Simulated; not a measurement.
# Sc10Ru2Sb4, PBEsol: a self-consistent calculation at fixed positions

Program: an electronic-structure code (development build), plane waves with its own PAW datasets. The cell is a known structure type with other elements put in, then strained and with its atoms displaced. It was generated, and needn't be a real material.

## Input

Lengths are in Å, energies in eV and positions fractional. Keys for the starting density, mixing and convergence are left out.

```yaml
crystal:
  lattice:
    - [0.081692, 0.060231, 5.582015]
    - [5.62446, -5.590465, 2.812182]
    - [5.570075, 5.617772, -2.650981]
  atoms:
    - { symbol: Sc, position: [0.190355, 0.861336, 0.278641] }
    - { symbol: Sc, position: [0.06914, 0.698668, 0.858709] }
    - { symbol: Sc, position: [0.78695, 0.147281, 0.706755] }
    - { symbol: Sc, position: [0.928932, 0.281008, 0.137467] }
    - { symbol: Sc, position: [0.283249, 0.268597, 0.846657] }
    - { symbol: Sc, position: [0.407445, 0.871753, 0.69829] }
    - { symbol: Sc, position: [0.705942, 0.713603, 0.155286] }
    - { symbol: Sc, position: [0.588441, 0.128082, 0.262516] }
    - { symbol: Sc, position: [0.766357, 0.495224, 0.53722] }
    - { symbol: Sc, position: [0.237269, 0.512503, 0.486003] }
    - { symbol: Ru, position: [0.227738, 0.003092, 0.98615] }
    - { symbol: Ru, position: [0.738551, 0.001947, 0.990224] }
    - { symbol: Sb, position: [0.674464, 0.514934, 0.828443] }
    - { symbol: Sb, position: [0.159262, 0.184179, 0.509195] }
    - { symbol: Sb, position: [0.339533, 0.514183, 0.171546] }
    - { symbol: Sb, position: [0.827493, 0.799867, 0.506968] }
kpoints:
  mp_grid: { grid: [4, 3, 3], shift: [0.5, 0.0, 0.5] }
magnetization:
  spin_polarized: false
scf:
  occupations: { method: fermi_dirac }
  lower_state_search: "off"
hamiltonian:
  pseudopotentials: { kind: paw }
  xc: pbesol
basis:
  ecutwfc: 420
```

## Result

- Free energy: -58389.4371 eV per cell, -3649.3398 eV per atom (its zero depends on the PAW datasets)
- Energy extrapolated to zero smearing: -58389.1466 eV per cell
- Valence electrons: 202
- k-points at the start of the run: 18
- Spin: not polarised

Electrons near each atom are the smooth valence density's integral over a sphere (radii in Å: Sc 1.40, Ru 1.40, Sb 1.40). The spheres may overlap, only waves up to 11 Å⁻¹ are summed, and the values aren't ionic charges.

| Atom | Electrons |
|---|---|
| Sc 1 | 9.52 |
| Sc 2 | 9.53 |
| Sc 3 | 9.51 |
| Sc 4 | 9.49 |
| Sc 5 | 9.60 |
| Sc 6 | 9.53 |
| Sc 7 | 9.51 |
| Sc 8 | 9.52 |
| Sc 9 | 9.83 |
| Sc 10 | 9.70 |
| Ru 11 | 15.09 |
| Ru 12 | 15.11 |
| Sb 13 | 13.32 |
| Sb 14 | 13.33 |
| Sb 15 | 13.28 |
| Sb 16 | 13.35 |

Long-wave Fourier components of the smooth valence density, as its integral over the cell times exp(-iG·r), in electrons:

| h k l | d, Å | Re | Im |
|---|---|---|---|
| 0 0 1 | 7.957 | 11.2 | 4.46 |
| 0 1 0 | 7.922 | 9.90 | 2.18 |
| 0 1 -1 | 5.633 | 12.4 | -2.01 |
| 0 1 1 | 5.595 | 17.7 | -1.37 |
| 1 1 0 | 5.052 | -3.13 | -3.51 |
| 1 0 0 | 5.043 | 4.83 | 1.25 |
| 1 1 -1 | 4.958 | -1.09 | 6.20 |
| 1 0 -1 | 4.936 | -0.81 | -1.24 |
| 0 0 2 | 3.979 | 11.7 | -5.65 |
| 0 2 0 | 3.961 | 12.6 | -10.3 |
| 1 0 1 | 3.801 | -15.3 | 1.76 |
| 1 1 1 | 3.799 | 22.6 | -3.04 |
| 1 2 0 | 3.756 | -14.6 | -0.89 |
| 1 -1 0 | 3.744 | 12.3 | -0.42 |

This state isn't known to be the ground state.
